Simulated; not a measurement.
# F2Br2, r2SCAN: a self-consistent calculation at fixed positions

Program: an electronic-structure code (development build), plane waves with its own PAW datasets. The cell is a known structure type with other elements put in, at an estimated volume. It was generated, and needn't be a real material.

## Input

Lengths are in Å, energies in eV and positions fractional. Keys for the starting density, mixing and convergence are left out.

```yaml
crystal:
  lattice:
    - [1.875363, 3.248219, 0.0]
    - [-1.875363, 3.248219, 0.0]
    - [0.0, 0.0, 6.087547]
  atoms:
    - { symbol: F, position: [0.33333, 0.33334, 0.0] }
    - { symbol: F, position: [0.66666, 0.66667, 0.5] }
    - { symbol: Br, position: [0.33333, 0.33334, 0.3779] }
    - { symbol: Br, position: [0.66666, 0.66667, 0.8779] }
kpoints:
  mp_grid: { grid: [6, 6, 3], shift: [0.0, 0.0, 0.0] }
magnetization:
  spin_polarized: false
scf:
  occupations: { method: fermi_dirac }
  lower_state_search: "off"
hamiltonian:
  pseudopotentials: { kind: paw }
  xc: r2scan
basis:
  ecutwfc: 500
```

## Result

- Free energy: -7196.2710 eV per cell, -1799.0678 eV per atom (its zero depends on the PAW datasets)
- Energy extrapolated to zero smearing: -7196.1297 eV per cell
- Valence electrons: 28
- k-points at the start of the run: 14
- Spin: not polarised

Electrons near each atom are the smooth valence density's integral over a sphere (radii in Å: F 0.96, Br 1.40). The spheres may overlap, only waves up to 11 Å⁻¹ are summed, and the values aren't ionic charges.

| Atom | Electrons |
|---|---|
| F 1 | 6.59 |
| F 2 | 6.59 |
| Br 3 | 5.79 |
| Br 4 | 5.79 |

Long-wave Fourier components of the smooth valence density, as the integral over the cell of the density times exp(-iG·r), in electrons:

| h k l | d, Å | Re | Im |
|---|---|---|---|
| 0 1 0 | 3.248 | -8.71 | 0.00 |
| 1 1 0 | 3.248 | -8.71 | 0.00 |
| 1 0 0 | 3.248 | -8.71 | 0.00 |
| 0 0 2 | 3.044 | 11.0 | 5.61 |
| 0 1 1 | 2.866 | -3.02 | -5.97 |
| 0 1 -1 | 2.866 | 3.02 | -5.97 |
| 1 0 1 | 2.866 | -3.02 | -5.97 |
| 1 0 -1 | 2.866 | 3.02 | -5.97 |
| 1 1 1 | 2.866 | 3.02 | 5.97 |
| 1 1 -1 | 2.866 | -3.02 | 5.97 |
| 0 1 2 | 2.221 | -4.42 | -1.23 |
| 0 1 -2 | 2.221 | -4.42 | 1.23 |
| 1 0 2 | 2.221 | -4.42 | -1.23 |
| 1 0 -2 | 2.221 | -4.42 | 1.23 |

This state isn't known to be the ground state.
